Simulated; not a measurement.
# O8P2CuLi2, r2SCAN: a self-consistent calculation at fixed positions

Program: an electronic-structure code (development build), plane waves with its own PAW datasets. The cell is a known structure type with other elements put in, then strained and with its atoms displaced. It was generated, and needn't be a real material.

## Input

Lengths are in Å, energies in eV and positions fractional. Keys for the starting density, mixing and convergence are left out.

```yaml
crystal:
  lattice:
    - [5.007148, -0.064762, -0.013944]
    - [2.184872, 5.154425, -0.009558]
    - [0.374191, 1.997625, 5.614836]
  atoms:
    - { symbol: O, position: [0.277402, 0.265528, 0.088116] }
    - { symbol: O, position: [0.722705, 0.729424, 0.914968] }
    - { symbol: P, position: [0.280816, 0.960475, 0.340839] }
    - { symbol: P, position: [0.723479, 0.042282, 0.660847] }
    - { symbol: Cu, position: [0.493462, 0.49965, 0.998995] }
    - { symbol: O, position: [0.849274, 0.217415, 0.356079] }
    - { symbol: O, position: [0.155074, 0.772996, 0.648776] }
    - { symbol: Li, position: [0.936901, 0.568259, 0.242163] }
    - { symbol: Li, position: [0.055748, 0.432765, 0.760979] }
    - { symbol: O, position: [0.242384, 0.74771, 0.177239] }
    - { symbol: O, position: [0.762497, 0.247674, 0.816154] }
    - { symbol: O, position: [0.6669, 0.781747, 0.437007] }
    - { symbol: O, position: [0.330344, 0.212233, 0.564075] }
kpoints:
  mp_grid: { grid: [4, 4, 3], shift: [0.0, 0.5, 0.0] }
magnetization:
  spin_polarized: false
scf:
  occupations: { method: fermi_dirac }
  lower_state_search: "off"
hamiltonian:
  pseudopotentials: { kind: paw }
  xc: r2scan
basis:
  ecutwfc: 500
```

## Result

- Free energy: -13101.6034 eV per cell, -1007.8156 eV per atom (its zero depends on the PAW datasets)
- Energy extrapolated to zero smearing: -13101.4579 eV per cell
- Valence electrons: 83
- k-points at the start of the run: 24
- Spin: not polarised

Electrons near each atom are the smooth valence density's integral over a sphere (radii in Å: O 0.95, P 1.39, Cu 1.40, Li 1.40). The spheres may overlap, only waves up to 11 Å⁻¹ are summed, and the values aren't ionic charges.

| Atom | Electrons |
|---|---|
| O 1 | 5.62 |
| O 2 | 5.59 |
| P 3 | 5.19 |
| P 4 | 5.26 |
| Cu 5 | 18.55 |
| O 6 | 5.53 |
| O 7 | 5.51 |
| Li 8 | 3.20 |
| Li 9 | 3.21 |
| O 10 | 5.57 |
| O 11 | 5.61 |
| O 12 | 5.56 |
| O 13 | 5.54 |

Long-wave Fourier components of the smooth valence density, as its integral over the cell times exp(-iG·r), in electrons:

| h k l | d, Å | Re | Im |
|---|---|---|---|
| 0 0 1 | 5.617 | 11.1 | 0.27 |
| 0 1 0 | 4.883 | -12.1 | 0.01 |
| 1 0 0 | 4.621 | -13.6 | -0.70 |
| 0 1 1 | 4.508 | -20.7 | 0.05 |
| 1 1 0 | 4.267 | 12.0 | 0.32 |
| 1 1 1 | 3.826 | 8.65 | 1.14 |
| 1 0 -1 | 3.716 | -8.76 | -0.93 |
| 1 0 1 | 3.437 | -20.2 | -0.67 |
| 0 1 -1 | 3.193 | -22.4 | 0.35 |
| 1 1 -1 | 3.087 | 17.9 | 0.39 |
| 0 1 2 | 2.889 | -10.6 | 0.10 |
| 1 -1 0 | 2.855 | 10.8 | 0.81 |
| 1 -1 -1 | 2.842 | 14.1 | 0.75 |
| 0 0 2 | 2.809 | 11.5 | -0.01 |

This state isn't known to be the ground state.
